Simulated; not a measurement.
# O, r2SCAN: a self-consistent calculation at fixed positions

Program: an electronic-structure code (development build), plane waves with its own PAW datasets. The system is an isolated atom, molecule or cluster in a periodic box.

## Input

Lengths are in Å, energies in eV and positions fractional. Keys for the starting density, mixing and convergence are left out.

```yaml
crystal:
  lattice:
    - [9.795465, 0.0, 0.0]
    - [0.0, 10.10502, 0.0]
    - [0.0, 0.0, 9.069574]
  atoms:
    - { symbol: O, position: [0.342512, 0.563913, 0.824651] }
kpoints:
  mp_grid: { grid: [1, 1, 1], shift: [0.0, 0.0, 0.0] }
magnetization:
  spin_polarized: false
scf:
  occupations: { method: fermi_dirac, width: 0.0295 }
  lower_state_search: "off"
hamiltonian:
  pseudopotentials: { kind: paw }
  xc: r2scan
basis:
  ecutwfc: 500
```

## Result

- Free energy: -560.3750 eV per cell, -560.3750 eV per atom (its zero depends on the PAW datasets)
- Energy extrapolated to zero smearing: -560.3186 eV per cell
- Valence electrons: 6
- k-points at the start of the run: 1
- Spin: not polarised

Electrons near each atom are the smooth valence density's integral over a sphere (radii in Å: O 0.95). The spheres may overlap, only waves up to 11 Å⁻¹ are summed, and the values aren't ionic charges.

| Atom | Electrons |
|---|---|
| O 1 | 5.02 |

Long-wave Fourier components of the smooth valence density, as its integral over the cell times exp(-iG·r), in electrons:

| h k l | d, Å | Re | Im |
|---|---|---|---|
| 0 1 0 | 10.105 | -5.33 | 2.27 |
| 1 0 0 | 9.796 | -3.18 | -4.83 |
| 0 0 1 | 9.070 | 2.60 | 5.13 |
| 1 1 0 | 7.033 | 4.65 | 3.10 |
| 1 -1 0 | 7.033 | 1.00 | 5.50 |
| 0 1 1 | 6.750 | -4.25 | -3.58 |
| 0 1 -1 | 6.750 | -0.38 | 5.55 |
| 1 0 1 | 6.655 | 2.76 | -4.81 |
| 1 0 -1 | 6.655 | -5.51 | 0.62 |
| 1 1 1 | 5.558 | -0.64 | 5.33 |
| 1 1 -1 | 5.558 | 4.67 | -2.64 |
| 1 -1 1 | 5.558 | -4.28 | 3.24 |
| 1 -1 -1 | 5.558 | 5.14 | 1.53 |
| 0 2 0 | 5.053 | 3.64 | -3.77 |

This state isn't known to be the ground state.
